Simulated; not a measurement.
# Ge2Co2S8Li4, BLYP: a self-consistent calculation at fixed positions

Program: an electronic-structure code (development build), plane waves with its own PAW datasets. The cell is a known structure type with other elements put in, at an estimated volume. It was generated, and needn't be a real material.

## Input

Lengths are in Å, energies in eV and positions fractional. Keys for the starting density, mixing and convergence are left out.

```yaml
crystal:
  lattice:
    - [6.14561717, 0.0, 0.0]
    - [0.0, 6.45423269, 0.0]
    - [-0.09462254, 0.0, 7.74450607]
  atoms:
    - { symbol: Ge, position: [0.8108, 0.3221, 0.0222] }
    - { symbol: Ge, position: [0.3108, 0.6779, 0.5222] }
    - { symbol: Co, position: [0.3098, 0.1776, 0.7667] }
    - { symbol: Co, position: [0.8098, 0.8224, 0.2667] }
    - { symbol: S, position: [0.1709, 0.3152, 0.0132] }
    - { symbol: S, position: [0.6709, 0.6848, 0.5132] }
    - { symbol: S, position: [0.6824, 0.1812, 0.7831] }
    - { symbol: S, position: [0.1824, 0.8188, 0.2831] }
    - { symbol: S, position: [0.6945, 0.648, 0.0291] }
    - { symbol: S, position: [0.1945, 0.352, 0.5291] }
    - { symbol: S, position: [0.6965, 0.1572, 0.2561] }
    - { symbol: S, position: [0.1965, 0.8428, 0.7561] }
    - { symbol: Li, position: [0.307, 0.173, 0.287] }
    - { symbol: Li, position: [0.807, 0.827, 0.787] }
    - { symbol: Li, position: [0.314, 0.672, 0.995] }
    - { symbol: Li, position: [0.814, 0.328, 0.495] }
kpoints:
  mp_grid: { grid: [3, 3, 3], shift: [0.5, 0.0, 0.5] }
magnetization:
  spin_polarized: false
scf:
  occupations: { method: fermi_dirac }
  lower_state_search: "off"
hamiltonian:
  pseudopotentials: { kind: paw }
  xc: blyp
basis:
  ecutwfc: 420
```

## Result

- Free energy: -26962.5397 eV per cell, -1685.1587 eV per atom (its zero depends on the PAW datasets)
- Energy extrapolated to zero smearing: -26962.2095 eV per cell
- Valence electrons: 122
- k-points at the start of the run: 10
- Spin: not polarised

Electrons near each atom are the smooth valence density's integral over a sphere (radii in Å: Ge 1.40, Co 1.39, S 1.32, Li 1.40). The spheres may overlap, only waves up to 11 Å⁻¹ are summed, and the values aren't ionic charges.

| Atom | Electrons |
|---|---|
| Ge 1 | 13.45 |
| Ge 2 | 13.45 |
| Co 3 | 16.72 |
| Co 4 | 16.72 |
| S 5 | 5.43 |
| S 6 | 5.43 |
| S 7 | 5.43 |
| S 8 | 5.43 |
| S 9 | 5.47 |
| S 10 | 5.47 |
| S 11 | 5.47 |
| S 12 | 5.47 |
| Li 13 | 2.98 |
| Li 14 | 2.98 |
| Li 15 | 2.97 |
| Li 16 | 2.97 |

Long-wave Fourier components of the smooth valence density, as its integral over the cell times exp(-iG·r), in electrons:

| h k l | d, Å | Re | Im |
|---|---|---|---|
| 0 1 0 | 6.454 | 2.50 | 0.00 |
| 0 1 1 | 4.958 | 20.7 | -21.2 |
| 0 1 -1 | 4.958 | -20.7 | -21.2 |
| 1 0 -1 | 4.843 | -21.1 | 28.1 |
| 1 0 1 | 4.785 | 34.2 | 6.06 |
| 1 1 0 | 4.450 | -4.99 | 1.27 |
| 1 -1 0 | 4.450 | 4.99 | -1.27 |
| 1 1 -1 | 3.874 | -12.0 | -5.28 |
| 1 -1 -1 | 3.874 | -12.0 | -5.28 |
| 0 0 2 | 3.872 | -6.17 | 1.75 |
| 1 1 1 | 3.844 | 5.58 | -12.0 |
| 1 -1 1 | 3.844 | 5.58 | -12.0 |
| 0 1 2 | 3.321 | -35.1 | 8.60 |
| 0 1 -2 | 3.321 | -35.1 | -8.60 |

This state isn't known to be the ground state.
